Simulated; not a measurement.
# Si2Na6Se6, a composed functional: a self-consistent calculation at fixed positions

Program: an electronic-structure code (development build), plane waves with its own PAW datasets. The cell is a known structure type with other elements put in, then strained and with its atoms displaced. It was generated, and needn't be a real material.

## Input

Lengths are in Å, energies in eV and positions fractional. Keys for the starting density, mixing and convergence are left out.

```yaml
crystal:
  lattice:
    - [0.277964, 7.078504, -0.027748]
    - [6.316192, -3.29205, 0.015343]
    - [-1.994233, 3.488483, -7.648176]
  atoms:
    - { symbol: Si, position: [0.918965, 0.749788, 0.755009] }
    - { symbol: Si, position: [0.076531, 0.246472, 0.251029] }
    - { symbol: Na, position: [0.636302, 0.309736, 0.508527] }
    - { symbol: Na, position: [0.811102, 0.176747, 0.997359] }
    - { symbol: Na, position: [0.393655, 0.69336, 0.49958] }
    - { symbol: Na, position: [0.185279, 0.815541, 0.005581] }
    - { symbol: Se, position: [0.66189, 0.754368, 0.746246] }
    - { symbol: Se, position: [0.356441, 0.248642, 0.242715] }
    - { symbol: Na, position: [0.490997, 0.502849, 0.997646] }
    - { symbol: Na, position: [0.994593, 0.992665, 0.499867] }
    - { symbol: Se, position: [0.192361, 0.013875, 0.750979] }
    - { symbol: Se, position: [0.922644, 0.480475, 0.751305] }
    - { symbol: Se, position: [0.808223, 0.989913, 0.259447] }
    - { symbol: Se, position: [0.080049, 0.509829, 0.242277] }
kpoints:
  mp_grid: { grid: [3, 3, 3], shift: [0.0, 0.0, 0.0] }
magnetization:
  spin_polarized: false
scf:
  occupations: { method: fermi_dirac }
  lower_state_search: "off"
hamiltonian:
  pseudopotentials: { kind: paw }
  xc: { exchange: r2scan, correlation: pbe }
basis:
  ecutwfc: 500
```

## Result

- Free energy: -43081.7731 eV per cell, -3077.2695 eV per atom (its zero depends on the PAW datasets)
- Energy extrapolated to zero smearing: -43081.7214 eV per cell
- Valence electrons: 158
- k-points at the start of the run: 14
- Spin: not polarised

Electrons near each atom are the smooth valence density's integral over a sphere (radii in Å: Si 1.40, Na 1.40, Se 1.40). The spheres may overlap, only waves up to 11 Å⁻¹ are summed, and the values aren't ionic charges.

| Atom | Electrons |
|---|---|
| Si 1 | 5.41 |
| Si 2 | 5.32 |
| Na 3 | 8.22 |
| Na 4 | 8.22 |
| Na 5 | 8.20 |
| Na 6 | 8.21 |
| Se 7 | 15.59 |
| Se 8 | 15.48 |
| Na 9 | 8.24 |
| Na 10 | 8.24 |
| Se 11 | 15.37 |
| Se 12 | 15.50 |
| Se 13 | 15.42 |
| Se 14 | 15.54 |

Long-wave Fourier components of the smooth valence density, as its integral over the cell times exp(-iG·r), in electrons:

| h k l | d, Å | Re | Im |
|---|---|---|---|
| 0 0 1 | 7.634 | 0.48 | 0.43 |
| 0 1 0 | 6.203 | 1.70 | -0.52 |
| 1 0 0 | 6.156 | 19.1 | 1.79 |
| 1 -1 1 | 5.813 | 20.0 | -0.34 |
| 1 0 1 | 5.610 | -11.6 | -2.66 |
| 0 1 -1 | 5.609 | 23.4 | -0.98 |
| 1 -1 0 | 5.301 | 10.4 | 1.16 |
| 0 1 1 | 4.283 | -30.1 | -0.98 |
| 1 0 -1 | 4.252 | 13.8 | -4.23 |
| 1 -1 2 | 4.154 | -13.2 | 2.24 |
| 0 0 2 | 3.817 | -35.0 | -1.73 |
| 1 1 0 | 3.802 | 5.52 | 0.80 |
| 1 0 2 | 3.740 | -26.6 | 1.25 |
| 0 1 -2 | 3.729 | 1.16 | -0.88 |

This state isn't known to be the ground state.
